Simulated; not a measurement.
# Rh4La2, PBE0: a self-consistent calculation at fixed positions

Program: an electronic-structure code (development build), plane waves with its own PAW datasets. The cell matches entry 1523500 of the Crystallography Open Database, at 0.991 times its volume per atom.

## Input

Lengths are in Å, energies in eV and positions fractional. Keys for the starting density, mixing and convergence are left out.

```yaml
crystal:
  lattice:
    - [0.0, 3.81150316, 3.81150316]
    - [3.81150316, 0.0, 3.81150316]
    - [3.81150316, 3.81150316, 0.0]
  atoms:
    - { symbol: Rh, position: [0.625, 0.625, 0.625], spin: 1.0 }
    - { symbol: Rh, position: [0.125, 0.625, 0.625], spin: 1.0 }
    - { symbol: Rh, position: [0.625, 0.625, 0.125], spin: 1.0 }
    - { symbol: Rh, position: [0.625, 0.125, 0.625], spin: 1.0 }
    - { symbol: La, position: [0.0, 0.0, 0.0], spin: 0.0 }
    - { symbol: La, position: [0.25, 0.25, 0.25], spin: 0.0 }
kpoints:
  mp_grid: { grid: [2, 2, 2], shift: [0, 0, 0] }
magnetization:
  spin_polarized: true
scf:
  occupations: { method: fermi_dirac }
hamiltonian:
  pseudopotentials: { kind: paw }
  xc: pbe0
basis:
  ecutwfc: 420
```

## Result

The hybrid ran on the mesh above. Its free energy and density were then corrected to a 4×4×4 mesh, by adding the change that a PBE run showed between the two meshes.

- Free energy: -38128.3655 eV per cell, -6354.7276 eV per atom (its zero depends on the PAW datasets)
- Valence electrons: 90
- Spin: collinear
- Total spin moment of the cell: about -0.2 μB

Electrons near each atom are the smooth valence density's integral over a sphere (radii in Å: Rh 1.40, La 1.40). The spheres may overlap, only waves up to 11 Å⁻¹ are summed, and the values aren't ionic charges. The spin moments are the program's own, from other spheres that don't overlap.

| Atom | Electrons | Spin moment, μB |
|---|---|---|
| Rh 1 | 16.42 | -0.27 |
| Rh 2 | 16.44 | 0.11 |
| Rh 3 | 16.44 | 0.11 |
| Rh 4 | 16.41 | -0.24 |
| La 5 | 8.31 | 0.01 |
| La 6 | 8.31 | 0.01 |

Long-wave Fourier components of the smooth valence density, as its integral over the cell times exp(-iG·r), in electrons:

| h k l | d, Å | Re | Im |
|---|---|---|---|
| 0 1 0 | 4.401 | -12.7 | 12.7 |
| 1 0 0 | 4.401 | -12.7 | 12.7 |
| 0 0 1 | 4.401 | -12.7 | 12.7 |
| 1 1 1 | 4.401 | -12.7 | -12.7 |
| 1 0 1 | 3.812 | 0.00 | 0.05 |
| 1 -1 0 | 2.695 | 6.32 | 0.00 |
| 0 1 -1 | 2.695 | 6.32 | 0.00 |
| 1 0 -1 | 2.695 | 6.33 | 0.00 |
| 1 2 1 | 2.695 | 6.33 | 0.00 |
| 2 1 1 | 2.695 | 6.32 | 0.00 |
| 1 1 2 | 2.695 | 6.32 | 0.00 |
| 0 2 1 | 2.298 | 13.7 | 13.7 |
| 1 1 -1 | 2.298 | 13.7 | -13.7 |
| 1 2 0 | 2.298 | 13.7 | 13.7 |

A later search on this cell and these settings reached a state 1.6 meV per atom lower, so the state above isn't the ground state.
